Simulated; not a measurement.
# F9Co3Rb3, r2SCAN: a self-consistent calculation at fixed positions

Program: an electronic-structure code (development build), plane waves with its own PAW datasets. The cell is a known structure type with other elements put in, then strained and with its atoms displaced. It was generated, and needn't be a real material.

## Input

Lengths are in Å, energies in eV and positions fractional. Keys for the starting density, mixing and convergence are left out.

```yaml
crystal:
  lattice:
    - [3.10372, 5.266094, 0.200504]
    - [-2.972943, 5.19059, 0.004017]
    - [-2.777456, 1.848702, 7.275521]
  atoms:
    - { symbol: F, position: [0.641007, 0.089414, 0.660011] }
    - { symbol: F, position: [0.306091, 0.996351, 0.690895] }
    - { symbol: F, position: [0.709417, 0.54157, 0.706982] }
    - { symbol: F, position: [0.721734, 0.948097, 0.333828] }
    - { symbol: F, position: [0.310103, 0.009138, 0.30198] }
    - { symbol: F, position: [0.309831, 0.367111, 0.336468] }
    - { symbol: Co, position: [0.453133, 0.024937, 0.505931] }
    - { symbol: Rb, position: [0.97544, 0.005686, 0.03908] }
    - { symbol: F, position: [0.48852, 0.500228, 0.993553] }
    - { symbol: F, position: [0.037719, 0.482093, 0.97521] }
    - { symbol: F, position: [0.495454, 0.978881, 0.006507] }
    - { symbol: Co, position: [0.388765, 0.190763, 0.12996] }
    - { symbol: Co, position: [0.588431, 0.75305, 0.870843] }
    - { symbol: Rb, position: [0.195179, 0.575166, 0.672147] }
    - { symbol: Rb, position: [0.792712, 0.448269, 0.2871] }
kpoints:
  mp_grid: { grid: [4, 4, 3], shift: [0.0, 0.5, 0.0] }
magnetization:
  spin_polarized: false
scf:
  occupations: { method: fermi_dirac, width: 0.039 }
  lower_state_search: "off"
hamiltonian:
  pseudopotentials: { kind: paw }
  xc: r2scan
basis:
  ecutwfc: 500
```

## Result

- Free energy: -32519.7524 eV per cell, -2167.9835 eV per atom (its zero depends on the PAW datasets)
- Energy extrapolated to zero smearing: -32519.7037 eV per cell
- Valence electrons: 141
- k-points at the start of the run: 24
- Spin: not polarised

Electrons near each atom are the smooth valence density's integral over a sphere (radii in Å: F 0.96, Co 1.39, Rb 1.40). The spheres may overlap, only waves up to 11 Å⁻¹ are summed, and the values aren't ionic charges.

| Atom | Electrons |
|---|---|
| F 1 | 6.71 |
| F 2 | 6.89 |
| F 3 | 6.70 |
| F 4 | 6.73 |
| F 5 | 6.92 |
| F 6 | 6.80 |
| Co 7 | 17.92 |
| Rb 8 | 7.46 |
| F 9 | 6.77 |
| F 10 | 6.72 |
| F 11 | 6.84 |
| Co 12 | 18.04 |
| Co 13 | 17.20 |
| Rb 14 | 7.48 |
| Rb 15 | 7.47 |

Long-wave Fourier components of the smooth valence density, as its integral over the cell times exp(-iG·r), in electrons:

| h k l | d, Å | Re | Im |
|---|---|---|---|
| 0 0 1 | 7.324 | 11.2 | -0.33 |
| 1 0 0 | 5.242 | -48.7 | -7.39 |
| 1 1 0 | 5.040 | -46.3 | -6.92 |
| 0 1 1 | 5.014 | -40.2 | -3.59 |
| 1 1 1 | 4.789 | 18.0 | 0.77 |
| 0 1 0 | 4.763 | 22.0 | -5.22 |
| 1 0 -1 | 4.638 | 12.4 | 6.33 |
| 1 0 1 | 3.966 | -9.65 | -0.66 |
| 1 1 -1 | 3.716 | -9.83 | -11.5 |
| 0 1 2 | 3.708 | -11.5 | -10.5 |
| 0 0 2 | 3.662 | 3.99 | -2.08 |
| 1 1 2 | 3.428 | 8.49 | 4.05 |
| 0 1 -1 | 3.416 | 9.69 | 12.2 |
| 1 0 -2 | 3.264 | 6.17 | -5.25 |

This state isn't known to be the ground state.
